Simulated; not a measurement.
# CH4, r2SCAN50: a self-consistent calculation at fixed positions

Program: an electronic-structure code (development build), plane waves with its own PAW datasets. The system is an isolated atom, molecule or cluster in a periodic box.

## Input

Lengths are in Å, energies in eV and positions fractional. Keys for the starting density, mixing and convergence are left out.

```yaml
crystal:
  lattice:
    - [10.085228, 0.0, 0.0]
    - [0.0, 9.946182, 0.0]
    - [0.0, 0.0, 10.203616]
  atoms:
    - { symbol: C, position: [0.515679483, 0.459780807, 0.514880962] }
    - { symbol: H, position: [0.541286572, 0.426732482, 0.41596616] }
    - { symbol: H, position: [0.420849086, 0.437976242, 0.51827823] }
    - { symbol: H, position: [0.579150914, 0.445299727, 0.58403384] }
    - { symbol: H, position: [0.524388178, 0.573267518, 0.507504907] }
kpoints:
  mp_grid: { grid: [1, 1, 1], shift: [0, 0, 0] }
magnetization:
  spin_polarized: false
scf:
  occupations: { method: fixed }
hamiltonian:
  pseudopotentials: { kind: paw }
  xc: r2scan50
basis:
  ecutwfc: 500
```

## Result

- Free energy: -315.7273 eV per cell, -63.1455 eV per atom (its zero depends on the PAW datasets)
- Valence electrons: 8
- k-points at the start of the run: 1
- Spin: not polarised

Electrons near each atom are the smooth valence density's integral over a sphere (radii in Å: C 1.06, H 0.66). The spheres may overlap, only waves up to 11 Å⁻¹ are summed, and the values aren't ionic charges.

| Atom | Electrons |
|---|---|
| C 1 | 4.83 |
| H 2 | 0.87 |
| H 3 | 1.03 |
| H 4 | 1.05 |
| H 5 | 0.83 |

Long-wave Fourier components of the smooth valence density, as its integral over the cell times exp(-iG·r), in electrons:

| h k l | d, Å | Re | Im |
|---|---|---|---|
| 0 0 1 | 10.204 | -7.41 | 0.52 |
| 1 0 0 | 10.085 | -7.39 | 0.77 |
| 0 1 0 | 9.946 | -7.21 | -1.64 |
| 1 0 1 | 7.173 | 6.78 | -1.11 |
| 1 0 -1 | 7.173 | 6.92 | -0.21 |
| 0 1 1 | 7.122 | 6.75 | 1.00 |
| 0 1 -1 | 7.122 | 6.61 | 1.97 |
| 1 1 0 | 7.082 | 6.79 | 0.80 |
| 1 -1 0 | 7.082 | 6.54 | -2.18 |
| 1 1 1 | 5.818 | -6.26 | -0.32 |
| 1 1 -1 | 5.818 | -6.30 | -1.18 |
| 1 -1 1 | 5.818 | -5.97 | 2.36 |
| 1 -1 -1 | 5.818 | -6.21 | 1.52 |
| 0 0 2 | 5.102 | 5.88 | -0.90 |

This state isn't known to be the ground state.
